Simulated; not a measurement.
# Ba2Au2Sb2, LDA with spin-orbit coupling: a self-consistent calculation at fixed positions

Program: an electronic-structure code (development build), plane waves with its own PAW datasets. The cell matches entry 2200818 of the Crystallography Open Database, at 0.992 times its volume per atom.

## Input

Lengths are in Å, energies in eV and positions fractional. Keys for the starting density, mixing and convergence are left out.

```yaml
crystal:
  lattice:
    - [4.73385541, 0.0, 0.0]
    - [-2.3669277, 4.09963588, 0.0]
    - [0.0, 0.0, 9.28348733]
  atoms:
    - { symbol: Ba, position: [0.0, 0.0, 0.0] }
    - { symbol: Ba, position: [0.0, 0.0, 0.5] }
    - { symbol: Au, position: [0.3333, 0.6667, 0.25] }
    - { symbol: Au, position: [0.6666, 0.3333, 0.75] }
    - { symbol: Sb, position: [0.3333, 0.6667, 0.75] }
    - { symbol: Sb, position: [0.6666, 0.3333, 0.25] }
kpoints:
  mp_grid: { grid: [5, 5, 2], shift: [0.0, 0.0, 0.5] }
magnetization:
  noncollinear: true
  spin_orbit: true
scf:
  occupations: { method: fermi_dirac, width: 0.0664 }
hamiltonian:
  pseudopotentials: { kind: paw_fr }
  xc: lda
basis:
  ecutwfc: 420
```

## Result

- Free energy: -50052.2459 eV per cell, -8342.0410 eV per atom (its zero depends on the PAW datasets)
- Energy extrapolated to zero smearing: -50052.2421 eV per cell
- Valence electrons: 88
- k-points at the start of the run: 9
- Spin: spinor wavefunctions, with every site's spin moment under 0.01 μB

Electrons near each atom are the smooth valence density's integral over a sphere (radii in Å: Ba 1.40, Au 1.40, Sb 1.40). The spheres may overlap, only waves up to 11 Å⁻¹ are summed, and the values aren't ionic charges.

| Atom | Electrons |
|---|---|
| Ba 1 | 7.36 |
| Ba 2 | 7.36 |
| Au 3 | 17.90 |
| Au 4 | 17.90 |
| Sb 5 | 13.25 |
| Sb 6 | 13.25 |

Long-wave Fourier components of the smooth valence density, as its integral over the cell times exp(-iG·r), in electrons:

| h k l | d, Å | Re | Im |
|---|---|---|---|
| 0 0 2 | 4.642 | -42.1 | 0.00 |
| 1 0 0 | 4.100 | -14.9 | -0.01 |
| 1 -1 0 | 4.100 | -14.9 | -0.01 |
| 0 1 0 | 4.100 | -14.9 | 0.00 |
| 1 0 1 | 3.750 | -5.73 | 0.00 |
| 1 0 -1 | 3.750 | 5.73 | 0.00 |
| 1 -1 1 | 3.750 | 5.73 | 0.00 |
| 1 -1 -1 | 3.750 | -5.73 | 0.00 |
| 0 1 1 | 3.750 | 5.73 | 0.00 |
| 0 1 -1 | 3.750 | -5.73 | 0.00 |
| 1 0 2 | 3.073 | 28.1 | 0.01 |
| 1 0 -2 | 3.073 | 28.1 | 0.01 |
| 1 -1 2 | 3.073 | 28.1 | 0.01 |
| 1 -1 -2 | 3.073 | 28.1 | 0.01 |

This state isn't known to be the ground state.
